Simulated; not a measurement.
# SnEuPd2, r2SCAN: a self-consistent calculation at fixed positions

Program: an electronic-structure code (development build), plane waves with its own PAW datasets. The cell is a known structure type with other elements put in, at an estimated volume. It was generated, and needn't be a real material.

## Input

Lengths are in Å, energies in eV and positions fractional. Keys for the starting density, mixing and convergence are left out.

```yaml
crystal:
  lattice:
    - [0.0, 3.416671, 3.416671]
    - [3.416671, 0.0, 3.416671]
    - [3.416671, 3.416671, 0.0]
  atoms:
    - { symbol: Sn, position: [0.0, 0.0, 0.0] }
    - { symbol: Eu, position: [0.5, 0.5, 0.5] }
    - { symbol: Pd, position: [0.25, 0.25, 0.25] }
    - { symbol: Pd, position: [0.75, 0.75, 0.75] }
kpoints:
  mp_grid: { grid: [5, 5, 5], shift: [0.0, 0.0, 0.0] }
magnetization:
  spin_polarized: false
scf:
  occupations: { method: fermi_dirac }
  lower_state_search: standard
hamiltonian:
  pseudopotentials: { kind: paw }
  xc: r2scan
basis:
  ecutwfc: 500
```

## Result

- Free energy: -28786.0799 eV per cell, -7196.5200 eV per atom (its zero depends on the PAW datasets)
- Energy extrapolated to zero smearing: -28786.0126 eV per cell
- Valence electrons: 67
- k-points at the start of the run: 63 (the crystal's symmetry wasn't imposed)
- Spin: not polarised

Electrons near each atom are the smooth valence density's integral over a sphere (radii in Å: Sn 1.40, Eu 1.40, Pd 1.40). The spheres may overlap, only waves up to 11 Å⁻¹ are summed, and the values aren't ionic charges.

| Atom | Electrons |
|---|---|
| Sn 1 | 12.28 |
| Eu 2 | 14.81 |
| Pd 3 | 17.32 |
| Pd 4 | 17.32 |

Long-wave Fourier components of the smooth valence density, as the integral over the cell of the density times exp(-iG·r), in electrons:

| h k l | d, Å | Re | Im |
|---|---|---|---|
| 0 0 1 | 3.945 | -1.82 | 0.00 |
| 0 1 0 | 3.945 | -1.82 | 0.00 |
| 1 0 0 | 3.945 | -1.82 | 0.00 |
| 1 1 1 | 3.945 | -1.82 | 0.00 |
| 0 1 1 | 3.417 | -5.97 | 0.00 |
| 1 0 1 | 3.417 | -5.97 | 0.00 |
| 1 1 0 | 3.417 | -5.97 | 0.00 |
| 0 1 -1 | 2.416 | 33.2 | 0.00 |
| 1 0 -1 | 2.416 | 33.2 | 0.00 |
| 1 1 2 | 2.416 | 33.2 | 0.00 |
| 1 2 1 | 2.416 | 33.2 | 0.00 |
| 1 -1 0 | 2.416 | 33.2 | 0.00 |
| 2 1 1 | 2.416 | 33.2 | 0.00 |
| 0 1 2 | 2.060 | -0.74 | 0.00 |

This state isn't known to be the ground state. Spin polarisation was switched off, and a magnetic state may lie much lower.
